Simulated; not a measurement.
# Yb8Zn8Sn8, PBE: a self-consistent calculation at fixed positions

Program: an electronic-structure code (development build), plane waves with its own PAW datasets. The cell is disordered. It was generated, and needn't be a real material.

## Input

Lengths are in Å, energies in eV and positions fractional. Keys for the starting density, mixing and convergence are left out.

```yaml
crystal:
  lattice:
    - [8.083785, 0.296969, 0.533356]
    - [0.302551, 7.754932, -0.590075]
    - [0.158203, 0.164327, 10.075387]
  atoms:
    - { symbol: Yb, position: [0.51036, 0.390548, 0.574583] }
    - { symbol: Yb, position: [0.213865, 0.389515, 0.340717] }
    - { symbol: Yb, position: [0.528125, 0.662546, 0.315844] }
    - { symbol: Yb, position: [0.958026, 0.910076, 0.762893] }
    - { symbol: Yb, position: [0.482631, 0.408532, 0.030162] }
    - { symbol: Yb, position: [0.661576, 0.962756, 0.538626] }
    - { symbol: Yb, position: [0.109274, 0.466304, 0.731847] }
    - { symbol: Yb, position: [0.421269, 0.73067, 0.810851] }
    - { symbol: Zn, position: [0.33124, 0.009148, 0.312344] }
    - { symbol: Zn, position: [0.412191, 0.115905, 0.762089] }
    - { symbol: Zn, position: [0.279721, 0.943009, 0.061808] }
    - { symbol: Zn, position: [0.138312, 0.173847, 0.91921] }
    - { symbol: Zn, position: [0.640055, 0.026639, 0.214678] }
    - { symbol: Zn, position: [0.878475, 0.429018, 0.509045] }
    - { symbol: Zn, position: [0.74581, 0.325597, 0.291001] }
    - { symbol: Zn, position: [0.897637, 0.400614, 0.013314] }
    - { symbol: Sn, position: [0.6263, 0.015709, 0.9436] }
    - { symbol: Sn, position: [0.008002, 0.096123, 0.452107] }
    - { symbol: Sn, position: [0.771718, 0.73318, 0.069706] }
    - { symbol: Sn, position: [0.97149, 0.072817, 0.169317] }
    - { symbol: Sn, position: [0.753086, 0.28252, 0.792371] }
    - { symbol: Sn, position: [0.142156, 0.632602, 0.033659] }
    - { symbol: Sn, position: [0.279833, 0.903603, 0.564905] }
    - { symbol: Sn, position: [0.014776, 0.732649, 0.459384] }
kpoints:
  mp_grid: { grid: [3, 3, 2], shift: [0.5, 0.5, 0.5] }
magnetization:
  spin_polarized: false
scf:
  occupations: { method: cold, width: 0.0146 }
  lower_state_search: "off"
hamiltonian:
  pseudopotentials: { kind: paw }
  xc: pbe
basis:
  ecutwfc: 420
```

## Result

- Free energy: -185106.4240 eV per cell, -7712.7677 eV per atom (its zero depends on the PAW datasets)
- Energy extrapolated to zero smearing: -185106.4237 eV per cell
- Valence electrons: 400
- k-points at the start of the run: 9
- Spin: not polarised

Electrons near each atom are the smooth valence density's integral over a sphere (radii in Å: Yb 1.40, Zn 1.40, Sn 1.40). The spheres may overlap, only waves up to 11 Å⁻¹ are summed, and the values aren't ionic charges.

| Atom | Electrons |
|---|---|
| Yb 1 | 22.05 |
| Yb 2 | 22.03 |
| Yb 3 | 22.04 |
| Yb 4 | 22.04 |
| Yb 5 | 22.01 |
| Yb 6 | 22.04 |
| Yb 7 | 22.00 |
| Yb 8 | 22.06 |
| Zn 9 | 11.22 |
| Zn 10 | 11.25 |
| Zn 11 | 11.20 |
| Zn 12 | 11.20 |
| Zn 13 | 11.28 |
| Zn 14 | 11.22 |
| Zn 15 | 11.17 |
| Zn 16 | 11.22 |
| Sn 17 | 12.41 |
| Sn 18 | 12.37 |
| Sn 19 | 12.28 |
| Sn 20 | 12.25 |
| Sn 21 | 12.31 |
| Sn 22 | 12.26 |
| Sn 23 | 12.35 |
| Sn 24 | 12.32 |

Long-wave Fourier components of the smooth valence density, as its integral over the cell times exp(-iG·r), in electrons:

| h k l | d, Å | Re | Im |
|---|---|---|---|
| 0 0 1 | 10.023 | -7.58 | 12.9 |
| 1 0 0 | 8.056 | -17.8 | -7.26 |
| 0 1 0 | 7.747 | 4.37 | -9.08 |
| 1 0 1 | 6.563 | 6.53 | 7.64 |
| 0 1 -1 | 6.332 | 2.39 | -5.12 |
| 1 0 -1 | 6.030 | -9.68 | -13.1 |
| 0 1 1 | 5.945 | -7.35 | 8.86 |
| 1 1 0 | 5.808 | 15.4 | 7.65 |
| 1 -1 0 | 5.385 | -3.18 | 28.4 |
| 1 1 1 | 5.055 | -17.9 | -0.73 |
| 0 0 2 | 5.011 | 6.40 | 15.0 |
| 1 1 -1 | 4.996 | 28.4 | -11.5 |
| 1 -1 1 | 4.962 | 5.80 | -26.9 |
| 1 -1 -1 | 4.552 | -7.60 | 17.4 |

This state isn't known to be the ground state.
